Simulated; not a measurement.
# TiPbO3, PBE +U: a self-consistent calculation at fixed positions

Program: an electronic-structure code (development build), plane waves with its own PAW datasets. The cell is strained, with displaced atoms. It was generated, and needn't be a real material.

## Input

Lengths are in Å, energies in eV and positions fractional. Keys for the starting density, mixing and convergence are left out.

```yaml
crystal:
  lattice:
    - [3.734617, 0.078984, -0.052565]
    - [0.078984, 3.986005, -0.025435]
    - [-0.055944, -0.027069, 4.258645]
  atoms:
    - { symbol: Ti, position: [0.99483, 0.002868, 0.034234] }
    - { symbol: Pb, position: [0.506005, 0.500878, 0.505808] }
    - { symbol: O, position: [0.999219, 0.005402, 0.607152] }
    - { symbol: O, position: [0.500326, 0.002903, 0.115937] }
    - { symbol: O, position: [0.994474, 0.497507, 0.108559] }
kpoints:
  mp_grid: { grid: [5, 5, 4], shift: [0.0, 0.0, 0.0] }
magnetization:
  spin_polarized: true
scf:
  occupations: { method: tetrahedron }
hamiltonian:
  pseudopotentials: { kind: paw }
  xc: pbe
  hubbard:
    projectors: all-electron-ortho-atomic
    sites: [{ species: Ti, l: d, u_eff: 3.69 }]
basis:
  ecutwfc: 420
```

## Result

- Free energy: -16109.1402 eV per cell, -3221.8280 eV per atom (its zero depends on the PAW datasets)
- Valence electrons: 44
- k-points at the start of the run: 51
- Spin: collinear, with every site's spin moment under 0.01 μB

Electrons near each atom are the smooth valence density's integral over a sphere (radii in Å: Ti 1.40, Pb 1.40, O 0.95). The spheres may overlap, only waves up to 11 Å⁻¹ are summed, and the values aren't ionic charges.

| Atom | Electrons |
|---|---|
| Ti 1 | 11.94 |
| Pb 2 | 11.83 |
| O 3 | 5.69 |
| O 4 | 5.78 |
| O 5 | 5.70 |

Eigenvalues of the Hubbard occupation matrices (spin up; spin down):

- Ti 1 3d: 0.15 0.17 0.20 0.28 0.29; 0.15 0.17 0.20 0.28 0.29

Long-wave Fourier components of the smooth valence density, as the integral over the cell of the density times exp(-iG·r), in electrons:

| h k l | d, Å | Re | Im |
|---|---|---|---|
| 0 0 1 | 4.257 | 2.76 | -5.03 |
| 0 1 0 | 3.983 | 4.28 | -0.46 |
| 1 0 0 | 3.731 | 4.26 | 0.82 |
| 0 1 -1 | 2.926 | 10.5 | -1.03 |
| 0 1 1 | 2.892 | 10.3 | 0.68 |
| 1 0 -1 | 2.844 | 10.3 | -1.11 |
| 1 1 0 | 2.780 | 9.23 | -0.46 |
| 1 0 1 | 2.769 | 10.3 | 1.21 |
| 1 -1 0 | 2.670 | 8.83 | 0.14 |
| 1 1 -1 | 2.358 | -8.55 | -5.86 |
| 1 1 1 | 2.298 | -8.19 | 6.30 |
| 1 -1 -1 | 2.273 | -8.00 | -5.68 |
| 1 -1 1 | 2.250 | -8.07 | 6.09 |
| 0 0 2 | 2.129 | 11.2 | -12.3 |

This state isn't known to be the ground state.
